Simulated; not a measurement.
# PrO3Co, LDA: a self-consistent calculation at fixed positions

Program: an electronic-structure code (development build), plane waves with its own PAW datasets. The cell matches entry 4124853 of the Crystallography Open Database, at 1.026 times its volume per atom.

## Input

Lengths are in Å, energies in eV and positions fractional. Keys for the starting density, mixing and convergence are left out.

```yaml
crystal:
  lattice:
    - [3.81186913, 0.0, 0.0]
    - [0.0, 3.81186913, 0.0]
    - [0.0, 0.0, 3.81186913]
  atoms:
    - { symbol: Pr, position: [0.0, 0.0, 0.0], spin: 2, spin_axis: [0.0, 0.0, 1.0] }
    - { symbol: O, position: [0.5, 0.5, 0.0] }
    - { symbol: O, position: [0.0, 0.5, 0.5] }
    - { symbol: O, position: [0.5, 0.0, 0.5] }
    - { symbol: Co, position: [0.5, 0.5, 0.5], spin: -3, spin_axis: [0.0, 0.0, 1.0] }
kpoints:
  mp_grid: { grid: [5, 5, 5], shift: [0.0, 0.0, 0.0] }
magnetization:
  noncollinear: true
  spin_orbit: false
scf:
  occupations: { method: fermi_dirac }
hamiltonian:
  pseudopotentials: { kind: paw }
  xc: lda
basis:
  ecutwfc: 420
```

## Result

- Free energy: -13484.1607 eV per cell, -2696.8321 eV per atom (its zero depends on the PAW datasets)
- Energy extrapolated to zero smearing: -13483.9829 eV per cell
- Valence electrons: 48
- k-points at the start of the run: 10
- Spin: spinor wavefunctions
- Total spin moment of the cell: about (0.0, 0.0, 0.9) μB

Electrons near each atom are the smooth valence density's integral over a sphere (radii in Å: Pr 1.40, O 0.95, Co 1.39). The spheres may overlap, only waves up to 11 Å⁻¹ are summed, and the values aren't ionic charges. The spin moments are the program's own, under a smooth weight round each atom that overlaps its neighbours', so an atom can show some of a neighbour's spin and they needn't add up to the total.

| Atom | Electrons | Spin moment (x, y, z), μB |
|---|---|---|
| Pr 1 | 10.31 | 0.00, 0.00, 1.79 |
| O 2 | 5.65 | 0.00, 0.00, -0.12 |
| O 3 | 5.65 | 0.00, 0.00, -0.12 |
| O 4 | 5.65 | 0.00, 0.00, -0.12 |
| Co 5 | 17.97 | 0.00, 0.00, -0.86 |

Long-wave Fourier components of the smooth valence density, as its integral over the cell times exp(-iG·r), in electrons:

| h k l | d, Å | Re | Im |
|---|---|---|---|
| 0 0 1 | 3.812 | -11.4 | 0.00 |
| 0 1 0 | 3.812 | -11.4 | 0.00 |
| 1 0 0 | 3.812 | -11.4 | 0.00 |
| 0 1 1 | 2.695 | 12.4 | 0.00 |
| 0 1 -1 | 2.695 | 12.4 | 0.00 |
| 1 0 1 | 2.695 | 12.4 | 0.00 |
| 1 0 -1 | 2.695 | 12.4 | 0.00 |
| 1 1 0 | 2.695 | 12.4 | 0.00 |
| 1 -1 0 | 2.695 | 12.4 | 0.00 |
| 1 1 1 | 2.201 | 3.00 | 0.00 |
| 1 1 -1 | 2.201 | 3.00 | 0.00 |
| 1 -1 1 | 2.201 | 3.00 | 0.00 |
| 1 -1 -1 | 2.201 | 3.00 | 0.00 |
| 0 0 2 | 1.906 | 19.5 | 0.00 |

This state isn't known to be the ground state. An open f shell has many self-consistent states, and a run often ends in a higher one.
